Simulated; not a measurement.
# Sn2Y2Au2, PBE: a self-consistent calculation at fixed positions

Program: an electronic-structure code (development build), plane waves with its own PAW datasets. The cell is disordered. It was generated, and needn't be a real material.

## Input

Lengths are in Å, energies in eV and positions fractional. Keys for the starting density, mixing and convergence are left out.

```yaml
crystal:
  lattice:
    - [5.128963, -0.274788, 0.353886]
    - [0.931163, 4.742651, -0.049676]
    - [0.045064, 0.453519, 6.148067]
  atoms:
    - { symbol: Sn, position: [0.825444, 0.040628, 0.331806] }
    - { symbol: Sn, position: [0.970469, 0.757229, 0.716782] }
    - { symbol: "Y", position: [0.299634, 0.007822, 0.999716] }
    - { symbol: "Y", position: [0.540116, 0.455909, 0.64995] }
    - { symbol: Au, position: [0.861323, 0.552334, 0.130506] }
    - { symbol: Au, position: [0.316127, 0.009434, 0.469327] }
kpoints:
  mp_grid: { grid: [4, 4, 3], shift: [0.5, 0.0, 0.5] }
magnetization:
  spin_polarized: false
scf:
  occupations: { method: fermi_dirac }
  lower_state_search: "off"
hamiltonian:
  pseudopotentials: { kind: paw }
  xc: pbe
basis:
  ecutwfc: 420
```

## Result

- Free energy: -46045.3798 eV per cell, -7674.2300 eV per atom (its zero depends on the PAW datasets)
- Energy extrapolated to zero smearing: -46045.3167 eV per cell
- Valence electrons: 88
- k-points at the start of the run: 24
- Spin: not polarised

Electrons near each atom are the smooth valence density's integral over a sphere (radii in Å: Sn 1.40, Y 1.40, Au 1.40). The spheres may overlap, only waves up to 11 Å⁻¹ are summed, and the values aren't ionic charges.

| Atom | Electrons |
|---|---|
| Sn 1 | 12.49 |
| Sn 2 | 12.53 |
| Y 3 | 8.87 |
| Y 4 | 8.94 |
| Au 5 | 17.86 |
| Au 6 | 18.06 |

Long-wave Fourier components of the smooth valence density, as the integral over the cell of the density times exp(-iG·r), in electrons:

| h k l | d, Å | Re | Im |
|---|---|---|---|
| 0 0 1 | 6.140 | -9.79 | -7.02 |
| 1 0 0 | 5.088 | 9.81 | 4.06 |
| 0 1 0 | 4.780 | 12.1 | 9.84 |
| 1 0 1 | 4.047 | 19.7 | 2.67 |
| 0 1 1 | 3.874 | -24.4 | -2.09 |
| 1 0 -1 | 3.800 | -0.51 | 13.0 |
| 1 1 0 | 3.745 | -8.85 | -8.61 |
| 0 1 -1 | 3.677 | -9.77 | 9.45 |
| 1 1 1 | 3.332 | -19.6 | 3.44 |
| 1 -1 0 | 3.271 | -1.62 | -31.9 |
| 1 1 -1 | 3.077 | 0.28 | -10.5 |
| 0 0 2 | 3.070 | 1.88 | -8.87 |
| 1 -1 1 | 2.891 | 2.60 | 5.16 |
| 1 -1 -1 | 2.882 | -10.3 | -9.74 |

This state isn't known to be the ground state.
